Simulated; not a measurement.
# Ga4Cl8H4, PBE: a self-consistent calculation at fixed positions

Program: an electronic-structure code (development build), plane waves with its own PAW datasets. The cell is disordered. It was generated, and needn't be a real material.

## Input

Lengths are in Å, energies in eV and positions fractional. Keys for the starting density, mixing and convergence are left out.

```yaml
crystal:
  lattice:
    - [6.855134, 0.783627, 3.7227]
    - [-0.855361, 7.691946, -0.64782]
    - [-1.343735, 1.867296, 6.8572]
  atoms:
    - { symbol: Ga, position: [0.294343, 0.770692, 0.417192] }
    - { symbol: Ga, position: [0.312819, 0.110403, 0.639797] }
    - { symbol: Ga, position: [0.851323, 0.26808, 0.602016] }
    - { symbol: Ga, position: [0.692116, 0.924499, 0.451584] }
    - { symbol: Cl, position: [0.562479, 0.461911, 0.346435] }
    - { symbol: Cl, position: [0.543552, 0.158872, 0.129632] }
    - { symbol: Cl, position: [0.930909, 0.057972, 0.991622] }
    - { symbol: Cl, position: [0.155686, 0.239989, 0.192563] }
    - { symbol: Cl, position: [0.863601, 0.686139, 0.733364] }
    - { symbol: Cl, position: [0.110308, 0.72031, 0.084442] }
    - { symbol: Cl, position: [0.508806, 0.462665, 0.80453] }
    - { symbol: Cl, position: [0.125244, 0.434938, 0.795696] }
    - { symbol: H, position: [0.440718, 0.731197, 0.042784] }
    - { symbol: H, position: [0.136853, 0.488332, 0.36576] }
    - { symbol: H, position: [0.78441, 0.708315, 0.108381] }
    - { symbol: H, position: [0.488182, 0.986933, 0.891789] }
kpoints:
  mp_grid: { grid: [3, 3, 3], shift: [0.0, 0.5, 0.5] }
magnetization:
  spin_polarized: false
scf:
  occupations: { method: fermi_dirac }
  lower_state_search: "off"
hamiltonian:
  pseudopotentials: { kind: paw }
  xc: pbe
basis:
  ecutwfc: 420
```

## Result

- Free energy: -23823.8131 eV per cell, -1488.9883 eV per atom (its zero depends on the PAW datasets)
- Energy extrapolated to zero smearing: -23823.6087 eV per cell
- Valence electrons: 112
- k-points at the start of the run: 14
- Spin: not polarised

Electrons near each atom are the smooth valence density's integral over a sphere (radii in Å: Ga 1.40, Cl 1.28, H 0.66). The spheres may overlap, only waves up to 11 Å⁻¹ are summed, and the values aren't ionic charges.

| Atom | Electrons |
|---|---|
| Ga 1 | 11.38 |
| Ga 2 | 11.36 |
| Ga 3 | 11.37 |
| Ga 4 | 11.37 |
| Cl 5 | 6.00 |
| Cl 6 | 5.98 |
| Cl 7 | 6.01 |
| Cl 8 | 5.97 |
| Cl 9 | 6.01 |
| Cl 10 | 5.96 |
| Cl 11 | 5.97 |
| Cl 12 | 5.98 |
| H 13 | 0.40 |
| H 14 | 0.39 |
| H 15 | 0.34 |
| H 16 | 0.43 |

Long-wave Fourier components of the smooth valence density, as its integral over the cell times exp(-iG·r), in electrons:

| h k l | d, Å | Re | Im |
|---|---|---|---|
| 0 1 0 | 7.571 | 7.56 | -7.78 |
| 1 0 0 | 7.403 | -1.54 | -3.76 |
| 0 0 1 | 6.700 | -18.9 | 5.54 |
| 1 0 1 | 6.050 | 6.70 | 3.63 |
| 0 1 1 | 5.675 | 3.37 | -9.36 |
| 1 -1 0 | 5.598 | -6.29 | 3.47 |
| 1 1 0 | 5.033 | 1.20 | 1.07 |
| 1 1 1 | 5.008 | 7.76 | 2.76 |
| 0 1 -1 | 4.546 | -18.0 | 2.91 |
| 1 -1 1 | 4.488 | 16.8 | -2.69 |
| 1 0 -1 | 4.314 | 12.8 | -11.5 |
| 1 -1 -1 | 4.127 | 4.83 | -10.1 |
| 2 0 1 | 3.811 | 6.18 | -13.4 |
| 0 2 0 | 3.786 | -10.6 | -2.25 |

This state isn't known to be the ground state.
